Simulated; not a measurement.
# YbBi2Mg2, PBE +U: a self-consistent calculation at fixed positions

Program: an electronic-structure code (development build), plane waves with its own PAW datasets. The cell is strained, with displaced atoms. It was generated, and needn't be a real material.

## Input

Lengths are in Å, energies in eV and positions fractional. Keys for the starting density, mixing and convergence are left out.

```yaml
crystal:
  lattice:
    - [2.525017, 4.161854, -0.056256]
    - [-2.267683, 4.013282, 0.020856]
    - [-0.12475, -0.033064, 7.698593]
  atoms:
    - { symbol: Yb, position: [0.039857, 0.015688, 0.981543] }
    - { symbol: Bi, position: [0.715825, 0.635117, 0.265729] }
    - { symbol: Bi, position: [0.363478, 0.300994, 0.772419] }
    - { symbol: Mg, position: [0.672977, 0.659345, 0.639007] }
    - { symbol: Mg, position: [0.350728, 0.374063, 0.352492] }
kpoints:
  mp_grid: { grid: [4, 5, 3], shift: [0.5, 0.5, 0.5] }
magnetization:
  spin_polarized: true
scf:
  occupations: { method: fermi_dirac }
hamiltonian:
  pseudopotentials: { kind: paw }
  xc: pbe
  hubbard:
    projectors: all-electron-ortho-atomic
    sites: [{ species: Yb, l: f, u_eff: 6.38 }]
basis:
  ecutwfc: 420
```

## Result

- Free energy: -42437.5748 eV per cell, -8487.5150 eV per atom (its zero depends on the PAW datasets)
- Energy extrapolated to zero smearing: -42437.5745 eV per cell
- Valence electrons: 74
- k-points at the start of the run: 30
- Spin: collinear, with every site's spin moment under 0.01 μB

Electrons near each atom are the smooth valence density's integral over a sphere (radii in Å: Yb 1.40, Bi 1.40, Mg 1.40). The spheres may overlap, only waves up to 11 Å⁻¹ are summed, and the values aren't ionic charges.

| Atom | Electrons |
|---|---|
| Yb 1 | 22.07 |
| Bi 2 | 13.07 |
| Bi 3 | 13.07 |
| Mg 4 | 8.89 |
| Mg 5 | 8.91 |

Eigenvalues of the Hubbard occupation matrices (spin up; spin down):

- Yb 1 4f: 1.00 1.00 1.00 1.00 1.00 1.00 1.00; 1.00 1.00 1.00 1.00 1.00 1.00 1.00

Long-wave Fourier components of the smooth valence density, as its integral over the cell times exp(-iG·r), in electrons:

| h k l | d, Å | Re | Im |
|---|---|---|---|
| 0 0 1 | 7.695 | 11.2 | 2.20 |
| 1 0 0 | 4.244 | 0.92 | -1.78 |
| 1 1 0 | 4.082 | 1.23 | -5.06 |
| 0 1 0 | 4.020 | -1.00 | -2.92 |
| 0 0 2 | 3.848 | -4.78 | 8.88 |
| 1 0 -1 | 3.768 | 14.9 | -5.91 |
| 1 0 1 | 3.667 | 28.9 | -8.37 |
| 1 1 -1 | 3.616 | 23.9 | -5.36 |
| 0 1 1 | 3.597 | 30.9 | 1.89 |
| 1 1 1 | 3.595 | 16.0 | -3.69 |
| 0 1 -1 | 3.529 | 17.0 | -11.0 |
| 1 0 -2 | 2.897 | 10.9 | -6.34 |
| 0 1 2 | 2.812 | 35.9 | 1.18 |
| 1 1 -2 | 2.810 | 35.0 | -10.2 |

This state isn't known to be the ground state.
